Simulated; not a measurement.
# SrGaHSiPbAgY, PBE: a self-consistent calculation at fixed positions

Program: an electronic-structure code (development build), plane waves with its own PAW datasets. The cell is a stack of two films. It was generated, and needn't be a real material.

## Input

Lengths are in Å, energies in eV and positions fractional. Keys for the starting density, mixing and convergence are left out.

```yaml
crystal:
  lattice:
    - [4.2666, 0.03475, 0.040376]
    - [2.093322, -4.979052, -0.083913]
    - [0.066564, 0.149182, 7.178371]
  atoms:
    - { symbol: Sr, position: [0.130214, 0.041539, 0.252849] }
    - { symbol: Ga, position: [0.831278, 0.606833, 0.352264] }
    - { symbol: H, position: [0.621997, 0.035743, 0.07362] }
    - { symbol: Si, position: [0.365753, 0.54632, 0.165113] }
    - { symbol: Pb, position: [0.601325, 0.382214, 0.913802] }
    - { symbol: Ag, position: [0.539134, 0.459611, 0.552843] }
    - { symbol: "Y", position: [0.952167, 0.746779, 0.676234] }
kpoints:
  mp_grid: { grid: [5, 4, 3], shift: [0.5, 0.0, 0.0] }
magnetization:
  spin_polarized: false
scf:
  occupations: { method: fermi_dirac }
  lower_state_search: "off"
hamiltonian:
  pseudopotentials: { kind: paw }
  xc: pbe
basis:
  ecutwfc: 420
```

## Result

- Free energy: -31318.4362 eV per cell, -4474.0623 eV per atom (its zero depends on the PAW datasets)
- Energy extrapolated to zero smearing: -31318.3618 eV per cell
- Valence electrons: 72
- k-points at the start of the run: 31
- Spin: not polarised

Electrons near each atom are the smooth valence density's integral over a sphere (radii in Å: Sr 1.40, Ga 1.40, H 0.66, Si 1.40, Pb 1.40, Ag 1.40, Y 1.40). The spheres may overlap, only waves up to 11 Å⁻¹ are summed, and the values aren't ionic charges.

| Atom | Electrons |
|---|---|
| Sr 1 | 8.26 |
| Ga 2 | 12.56 |
| H 3 | 0.60 |
| Si 4 | 4.07 |
| Pb 5 | 12.51 |
| Ag 6 | 18.45 |
| Y 7 | 9.02 |

Long-wave Fourier components of the smooth valence density, as its integral over the cell times exp(-iG·r), in electrons:

| h k l | d, Å | Re | Im |
|---|---|---|---|
| 0 0 1 | 7.173 | -15.1 | -0.94 |
| 0 1 0 | 4.993 | -27.3 | 2.30 |
| 0 1 -1 | 4.180 | 9.85 | -2.14 |
| 0 1 1 | 4.021 | 14.8 | -15.6 |
| 1 0 0 | 3.945 | -8.16 | 14.9 |
| 1 1 0 | 3.901 | 16.3 | -0.09 |
| 0 0 2 | 3.586 | 2.81 | 1.61 |
| 1 0 1 | 3.506 | -3.06 | -14.1 |
| 1 1 1 | 3.428 | -11.4 | 12.2 |
| 1 1 -1 | 3.426 | 13.1 | -9.50 |
| 1 0 -1 | 3.409 | 3.28 | 4.30 |
| 0 1 -2 | 2.972 | -15.1 | -4.95 |
| 0 1 2 | 2.857 | -11.8 | -11.6 |
| 1 0 2 | 2.699 | -25.8 | 8.54 |

This state isn't known to be the ground state.
